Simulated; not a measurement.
# Ir4Th2, PBE: a self-consistent calculation at fixed positions

Program: an electronic-structure code (development build), plane waves with its own PAW datasets. The cell is strained, with displaced atoms. It was generated, and needn't be a real material.

## Input

Lengths are in Å, energies in eV and positions fractional. Keys for the starting density, mixing and convergence are left out.

```yaml
crystal:
  lattice:
    - [-0.200768, 3.853202, 3.880634]
    - [3.847521, -0.129404, 3.80927]
    - [3.854006, 3.788322, -0.135889]
  atoms:
    - { symbol: Ir, position: [0.623064, 0.614629, 0.633985] }
    - { symbol: Ir, position: [0.120531, 0.627976, 0.623888] }
    - { symbol: Ir, position: [0.637546, 0.608354, 0.12574] }
    - { symbol: Ir, position: [0.619049, 0.122274, 0.646697] }
    - { symbol: Th, position: [0.008746, 0.992666, 0.001151] }
    - { symbol: Th, position: [0.260887, 0.246757, 0.244873] }
kpoints:
  mp_grid: { grid: [4, 4, 4], shift: [0.0, 0.0, 0.5] }
magnetization:
  spin_polarized: false
scf:
  occupations: { method: gaussian, width: 0.0197 }
  lower_state_search: "off"
hamiltonian:
  pseudopotentials: { kind: paw }
  xc: pbe
basis:
  ecutwfc: 420
```

## Result

- Free energy: -74213.0482 eV per cell, -12368.8414 eV per atom (its zero depends on the PAW datasets)
- Energy extrapolated to zero smearing: -74213.0468 eV per cell
- Valence electrons: 92
- k-points at the start of the run: 32
- Spin: not polarised

Electrons near each atom are the smooth valence density's integral over a sphere (radii in Å: Ir 1.40, Th 1.40). The spheres may overlap, only waves up to 11 Å⁻¹ are summed, and the values aren't ionic charges.

| Atom | Electrons |
|---|---|
| Ir 1 | 16.03 |
| Ir 2 | 15.97 |
| Ir 3 | 15.99 |
| Ir 4 | 16.00 |
| Th 5 | 8.62 |
| Th 6 | 8.62 |

Long-wave Fourier components of the smooth valence density, as its integral over the cell times exp(-iG·r), in electrons:

| h k l | d, Å | Re | Im |
|---|---|---|---|
| 1 0 0 | 4.649 | -11.8 | 12.0 |
| 0 0 1 | 4.548 | -9.75 | 13.4 |
| 0 1 0 | 4.540 | -12.9 | 10.8 |
| 1 1 1 | 4.343 | -12.2 | -11.2 |
| 0 1 1 | 3.943 | 0.20 | -0.25 |
| 1 1 0 | 3.908 | 0.49 | 0.25 |
| 1 0 1 | 3.881 | -1.17 | -0.15 |
| 1 0 -1 | 2.853 | 6.54 | 2.29 |
| 1 -1 0 | 2.838 | 6.40 | -3.50 |
| 0 1 -1 | 2.780 | 6.36 | -1.45 |
| 2 1 1 | 2.729 | 5.93 | -2.10 |
| 1 2 1 | 2.705 | 5.79 | 1.01 |
| 1 1 2 | 2.699 | 5.57 | -1.56 |
| 1 -1 -1 | 2.439 | 13.4 | 13.0 |

This state isn't known to be the ground state.
